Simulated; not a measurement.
# Br6Au2Sr2, a composed functional: a self-consistent calculation at fixed positions

Program: an electronic-structure code (development build), plane waves with its own PAW datasets. The cell is a known structure type with other elements put in, at an estimated volume. It was generated, and needn't be a real material.

## Input

Lengths are in Å, energies in eV and positions fractional. Keys for the starting density, mixing and convergence are left out.

```yaml
crystal:
  lattice:
    - [0.0, 7.086584, 0.0]
    - [3.099077, -3.543292, 5.378769]
    - [5.23693, 3.543292, -5.378769]
  atoms:
    - { symbol: Br, position: [0.2923, 0.2137, 0.6291] }
    - { symbol: Br, position: [0.7077, 0.7863, 0.3709] }
    - { symbol: Au, position: [0.0, 0.0, 0.0] }
    - { symbol: Sr, position: [0.7662, 0.278, 0.7456] }
    - { symbol: Sr, position: [0.2338, 0.722, 0.2544] }
    - { symbol: Au, position: [0.5, 0.5, 0.5] }
    - { symbol: Br, position: [0.2797, 0.2502, 0.1638] }
    - { symbol: Br, position: [0.1933, 0.7498, 0.8362] }
    - { symbol: Br, position: [0.7203, 0.7498, 0.8362] }
    - { symbol: Br, position: [0.8067, 0.2502, 0.1638] }
kpoints:
  mp_grid: { grid: [3, 3, 3], shift: [0.0, 0.5, 0.0] }
magnetization:
  spin_polarized: false
scf:
  occupations: { method: fermi_dirac, width: 0.0371 }
  lower_state_search: "off"
hamiltonian:
  pseudopotentials: { kind: paw }
  xc: { exchange: r2scan, correlation: pbe }
basis:
  ecutwfc: 500
```

## Result

- Free energy: -50197.0101 eV per cell, -5019.7010 eV per atom (its zero depends on the PAW datasets)
- Energy extrapolated to zero smearing: -50197.0095 eV per cell
- Valence electrons: 100
- k-points at the start of the run: 10
- Spin: not polarised

Electrons near each atom are the smooth valence density's integral over a sphere (radii in Å: Br 1.40, Au 1.40, Sr 1.40). The spheres may overlap, only waves up to 11 Å⁻¹ are summed, and the values aren't ionic charges.

| Atom | Electrons |
|---|---|
| Br 1 | 6.36 |
| Br 2 | 6.36 |
| Au 3 | 18.26 |
| Sr 4 | 7.83 |
| Sr 5 | 7.83 |
| Au 6 | 18.18 |
| Br 7 | 6.28 |
| Br 8 | 6.28 |
| Br 9 | 6.28 |
| Br 10 | 6.28 |

Long-wave Fourier components of the smooth valence density, as its integral over the cell times exp(-iG·r), in electrons:

| h k l | d, Å | Re | Im |
|---|---|---|---|
| 0 0 1 | 7.223 | 3.86 | 0.00 |
| 0 1 0 | 5.973 | -0.24 | 0.00 |
| 1 0 0 | 5.918 | 0.34 | 0.00 |
| 1 -1 1 | 5.918 | 0.34 | 0.00 |
| 0 1 -1 | 5.379 | 27.7 | 0.00 |
| 1 -1 0 | 5.355 | 28.1 | 0.00 |
| 1 0 1 | 5.355 | 28.1 | 0.00 |
| 0 1 1 | 4.088 | 30.2 | 0.00 |
| 1 -1 2 | 4.063 | 37.4 | 0.00 |
| 1 0 -1 | 4.063 | 37.4 | 0.00 |
| 0 0 2 | 3.611 | 8.25 | 0.00 |
| 1 -2 1 | 3.574 | 29.3 | 0.00 |
| 1 1 0 | 3.574 | 29.3 | 0.00 |
| 0 1 -2 | 3.548 | 23.1 | 0.00 |

This state isn't known to be the ground state.
